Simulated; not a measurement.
# Ba2Br2F2, a composed functional: a self-consistent calculation at fixed positions

Program: an electronic-structure code (development build), plane waves with its own PAW datasets. The cell matches entry 9011174 of the Crystallography Open Database, at 1.009 times its volume per atom.

## Input

Lengths are in Å, energies in eV and positions fractional. Keys for the starting density, mixing and convergence are left out.

```yaml
crystal:
  lattice:
    - [4.521375, 0.0, 0.0]
    - [0.0, 4.521375, 0.0]
    - [0.0, 0.0, 7.463078]
  atoms:
    - { symbol: Ba, position: [0.25, 0.25, 0.1911] }
    - { symbol: Ba, position: [0.75, 0.75, 0.8089] }
    - { symbol: Br, position: [0.25, 0.25, 0.6497] }
    - { symbol: Br, position: [0.75, 0.75, 0.3503] }
    - { symbol: F, position: [0.75, 0.25, 0.0] }
    - { symbol: F, position: [0.25, 0.75, 0.0] }
kpoints:
  mp_grid: { grid: [2, 2, 1], shift: [0, 0, 0] }
magnetization:
  spin_polarized: false
scf:
  occupations: { method: cold, width: 0.026 }
hamiltonian:
  pseudopotentials: { kind: paw }
  xc:
    exchange: pbe
    correlation: pbe
    exx: { coeff: 0.381, omega: 0.307 }
basis:
  ecutwfc: 420
```

## Result

The hybrid ran on the mesh above. Its free energy and density were then corrected to a 4×4×3 mesh, by adding the change that a PBE run showed between the two meshes.

- Free energy: -19115.7548 eV per cell, -3185.9591 eV per atom (its zero depends on the PAW datasets)
- Valence electrons: 48
- k-points at the start of the run: 3
- Spin: not polarised

Electrons near each atom are the smooth valence density's integral over a sphere (radii in Å: Ba 1.40, Br 1.40, F 0.96). The spheres may overlap, only waves up to 11 Å⁻¹ are summed, and the values aren't ionic charges.

| Atom | Electrons |
|---|---|
| Ba 1 | 7.32 |
| Ba 2 | 7.32 |
| Br 3 | 6.15 |
| Br 4 | 6.15 |
| F 5 | 6.76 |
| F 6 | 6.76 |

Long-wave Fourier components of the smooth valence density, as its integral over the cell times exp(-iG·r), in electrons:

| h k l | d, Å | Re | Im |
|---|---|---|---|
| 0 0 1 | 7.463 | 12.2 | 0.00 |
| 0 1 1 | 3.867 | -2.46 | 0.00 |
| 0 1 -1 | 3.867 | 2.46 | 0.00 |
| 1 0 1 | 3.867 | -2.46 | 0.00 |
| 1 0 -1 | 3.867 | 2.46 | 0.00 |
| 0 0 2 | 3.732 | 2.74 | 0.00 |
| 1 1 0 | 3.197 | -2.64 | 0.00 |
| 1 -1 0 | 3.197 | 2.64 | 0.00 |
| 1 1 1 | 2.939 | 11.9 | 0.00 |
| 1 1 -1 | 2.939 | 11.9 | 0.00 |
| 1 -1 1 | 2.939 | -11.9 | 0.00 |
| 1 -1 -1 | 2.939 | -11.9 | 0.00 |
| 0 1 2 | 2.878 | -9.36 | 0.00 |
| 0 1 -2 | 2.878 | 9.36 | 0.00 |

This state isn't known to be the ground state.
